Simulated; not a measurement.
# NaH, a composed functional: a self-consistent calculation at fixed positions

Program: an electronic-structure code (development build), plane waves with its own PAW datasets. The cell matches entry 9008680 of the Crystallography Open Database, at 0.969 times its volume per atom.

## Input

Lengths are in Å, energies in eV and positions fractional. Keys for the starting density, mixing and convergence are left out.

```yaml
crystal:
  lattice:
    - [0.0, 2.41472558, 2.41472558]
    - [2.41472558, 0.0, 2.41472558]
    - [2.41472558, 2.41472558, 0.0]
  atoms:
    - { symbol: Na, position: [0.0, 0.0, 0.0] }
    - { symbol: H, position: [0.5, 0.5, 0.5] }
kpoints:
  mp_grid: { grid: [6, 6, 6], shift: [0.0, 0.0, 0.0] }
magnetization:
  spin_polarized: false
scf:
  occupations: { method: methfessel_paxton, width: 0.2407 }
  lower_state_search: "off"
hamiltonian:
  pseudopotentials: { kind: paw }
  xc: { exchange: { b88: 0.25, slater: 0.75 }, correlation: pbe }
basis:
  ecutwfc: 420
```

## Result

- Free energy: -1478.9541 eV per cell, -739.4771 eV per atom (its zero depends on the PAW datasets)
- Energy extrapolated to zero smearing: -1478.9541 eV per cell
- Valence electrons: 10
- k-points at the start of the run: 16
- Spin: not polarised

Electrons near each atom are the smooth valence density's integral over a sphere (radii in Å: Na 1.40, H 0.66). The spheres may overlap, only waves up to 11 Å⁻¹ are summed, and the values aren't ionic charges.

| Atom | Electrons |
|---|---|
| Na 1 | 8.31 |
| H 2 | 0.58 |

Long-wave Fourier components of the smooth valence density, as its integral over the cell times exp(-iG·r), in electrons:

| h k l | d, Å | Re | Im |
|---|---|---|---|
| 0 0 1 | 2.788 | 5.74 | 0.00 |
| 0 1 0 | 2.788 | 5.74 | 0.00 |
| 1 0 0 | 2.788 | 5.74 | 0.00 |
| 1 1 1 | 2.788 | 5.74 | 0.00 |
| 0 1 1 | 2.415 | 6.60 | 0.00 |
| 1 0 1 | 2.415 | 6.60 | 0.00 |
| 1 1 0 | 2.415 | 6.60 | 0.00 |
| 0 1 -1 | 1.708 | 4.92 | 0.00 |
| 1 0 -1 | 1.708 | 4.92 | 0.00 |
| 1 1 2 | 1.708 | 4.92 | 0.00 |
| 1 2 1 | 1.708 | 4.92 | 0.00 |
| 1 -1 0 | 1.708 | 4.92 | 0.00 |
| 2 1 1 | 1.708 | 4.92 | 0.00 |
| 0 1 2 | 1.456 | 3.63 | 0.00 |

This state isn't known to be the ground state.
